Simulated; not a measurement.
# N2Y2, PBE: a self-consistent calculation at fixed positions

Program: an electronic-structure code (development build), plane waves with its own PAW datasets. The cell is strained, with displaced atoms. It was generated, and needn't be a real material.

## Input

Lengths are in Å, energies in eV and positions fractional. Keys for the starting density, mixing and convergence are left out.

```yaml
crystal:
  lattice:
    - [-2.452263, 4.836061, 2.395879]
    - [2.404963, -0.037333, 2.423245]
    - [2.457154, 2.465238, -0.089524]
  atoms:
    - { symbol: "N", position: [0.979949, 0.916111, 0.056697] }
    - { symbol: "N", position: [0.506773, 0.441861, 0.037609] }
    - { symbol: "Y", position: [0.265567, 0.71368, 0.516104] }
    - { symbol: "Y", position: [0.763949, 0.225845, 0.488233] }
kpoints:
  mp_grid: { grid: [3, 6, 6], shift: [0.5, 0.0, 0.5] }
magnetization:
  spin_polarized: false
scf:
  occupations: { method: fermi_dirac }
  lower_state_search: "off"
hamiltonian:
  pseudopotentials: { kind: paw }
  xc: pbe
basis:
  ecutwfc: 420
```

## Result

- Free energy: -8471.9251 eV per cell, -2117.9813 eV per atom (its zero depends on the PAW datasets)
- Energy extrapolated to zero smearing: -8471.9248 eV per cell
- Valence electrons: 32
- k-points at the start of the run: 54
- Spin: not polarised

Electrons near each atom are the smooth valence density's integral over a sphere (radii in Å: N 1.02, Y 1.40). The spheres may overlap, only waves up to 11 Å⁻¹ are summed, and the values aren't ionic charges.

| Atom | Electrons |
|---|---|
| N 1 | 4.84 |
| N 2 | 4.83 |
| Y 3 | 8.99 |
| Y 4 | 9.14 |

Long-wave Fourier components of the smooth valence density, as its integral over the cell times exp(-iG·r), in electrons:

| h k l | d, Å | Re | Im |
|---|---|---|---|
| 1 0 0 | 5.617 | -0.12 | 0.82 |
| 1 0 1 | 3.006 | 1.02 | 0.03 |
| 0 1 0 | 2.969 | -0.64 | 0.42 |
| 0 1 1 | 2.921 | -0.53 | 0.08 |
| 0 0 1 | 2.910 | -3.60 | -1.90 |
| 1 -1 0 | 2.829 | -3.34 | 0.11 |
| 2 0 0 | 2.809 | -3.11 | 2.37 |
| 1 1 1 | 2.773 | -3.21 | 0.44 |
| 1 1 0 | 2.459 | 13.1 | 3.52 |
| 2 0 1 | 2.449 | 13.5 | -2.82 |
| 1 -1 -1 | 2.442 | 13.5 | -2.74 |
| 1 0 -1 | 2.301 | -0.85 | 0.73 |
| 2 -1 0 | 2.237 | 0.47 | 0.27 |
| 2 1 1 | 2.201 | 0.20 | 0.88 |

This state isn't known to be the ground state.
